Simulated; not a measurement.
# Se8Cu4Sm4, r2SCAN: a self-consistent calculation at fixed positions

Program: an electronic-structure code (development build), plane waves with its own PAW datasets. The cell matches entry 1532583 of the Crystallography Open Database, at 1.026 times its volume per atom.

## Input

Lengths are in Å, energies in eV and positions fractional. Keys for the starting density, mixing and convergence are left out.

```yaml
crystal:
  lattice:
    - [6.72351792, 0.0, 0.0]
    - [0.0, 7.44675883, 0.0]
    - [-0.88362489, 0.0, 7.07902563]
  atoms:
    - { symbol: Se, position: [0.0984, 0.38962, 0.2814] }
    - { symbol: Se, position: [0.9016, 0.88962, 0.2186] }
    - { symbol: Se, position: [0.9016, 0.61038, 0.7186] }
    - { symbol: Se, position: [0.0984, 0.11038, 0.7814] }
    - { symbol: Cu, position: [0.0755, 0.6604, 0.0504] }
    - { symbol: Cu, position: [0.9245, 0.1604, 0.4496] }
    - { symbol: Cu, position: [0.9245, 0.3396, 0.9496] }
    - { symbol: Cu, position: [0.0755, 0.8396, 0.5504] }
    - { symbol: Sm, position: [0.30583, 0.04681, 0.19861] }
    - { symbol: Sm, position: [0.69417, 0.54681, 0.30139] }
    - { symbol: Sm, position: [0.69417, 0.95319, 0.80139] }
    - { symbol: Sm, position: [0.30583, 0.45319, 0.69861] }
    - { symbol: Se, position: [0.5768, 0.27476, 0.9992] }
    - { symbol: Se, position: [0.4232, 0.77476, 0.5008] }
    - { symbol: Se, position: [0.4232, 0.72524, 0.0008] }
    - { symbol: Se, position: [0.5768, 0.22524, 0.4992] }
kpoints:
  mp_grid: { grid: [3, 3, 3], shift: [0.5, 0.5, 0.0] }
magnetization:
  spin_polarized: false
scf:
  occupations: { method: fermi_dirac }
hamiltonian:
  pseudopotentials: { kind: paw }
  xc: r2scan
basis:
  ecutwfc: 500
```

## Result

- Free energy: -103384.4471 eV per cell, -6461.5279 eV per atom (its zero depends on the PAW datasets)
- Energy extrapolated to zero smearing: -103384.0316 eV per cell
- Valence electrons: 268
- k-points at the start of the run: 14 (the crystal's symmetry wasn't imposed)
- Spin: not polarised

Electrons near each atom are the smooth valence density's integral over a sphere (radii in Å: Se 1.40, Cu 1.40, Sm 1.40). The spheres may overlap, only waves up to 11 Å⁻¹ are summed, and the values aren't ionic charges.

| Atom | Electrons |
|---|---|
| Se 1 | 15.17 |
| Se 2 | 15.17 |
| Se 3 | 15.17 |
| Se 4 | 15.17 |
| Cu 5 | 18.52 |
| Cu 6 | 18.52 |
| Cu 7 | 18.52 |
| Cu 8 | 18.52 |
| Sm 9 | 13.61 |
| Sm 10 | 13.61 |
| Sm 11 | 13.61 |
| Sm 12 | 13.61 |
| Se 13 | 15.18 |
| Se 14 | 15.18 |
| Se 15 | 15.18 |
| Se 16 | 15.18 |

Long-wave Fourier components of the smooth valence density, as its integral over the cell times exp(-iG·r), in electrons:

| h k l | d, Å | Re | Im |
|---|---|---|---|
| 1 0 0 | 6.672 | 40.4 | 0.00 |
| 0 1 1 | 5.131 | -20.0 | 0.00 |
| 0 1 -1 | 5.131 | -20.0 | 0.00 |
| 1 1 0 | 4.969 | 18.0 | 0.00 |
| 1 -1 0 | 4.969 | -18.0 | 0.00 |
| 1 1 -1 | 4.256 | -10.2 | 0.00 |
| 1 -1 -1 | 4.256 | -10.2 | 0.00 |
| 1 1 1 | 3.901 | -29.7 | -0.03 |
| 1 -1 1 | 3.901 | -29.7 | -0.03 |
| 0 2 0 | 3.723 | -31.1 | 0.00 |
| 0 0 2 | 3.539 | 22.1 | -0.02 |
| 2 0 0 | 3.336 | 48.5 | -0.03 |
| 1 0 -2 | 3.301 | 5.27 | -0.02 |
| 0 2 1 | 3.295 | 7.77 | -0.01 |

This state isn't known to be the ground state.
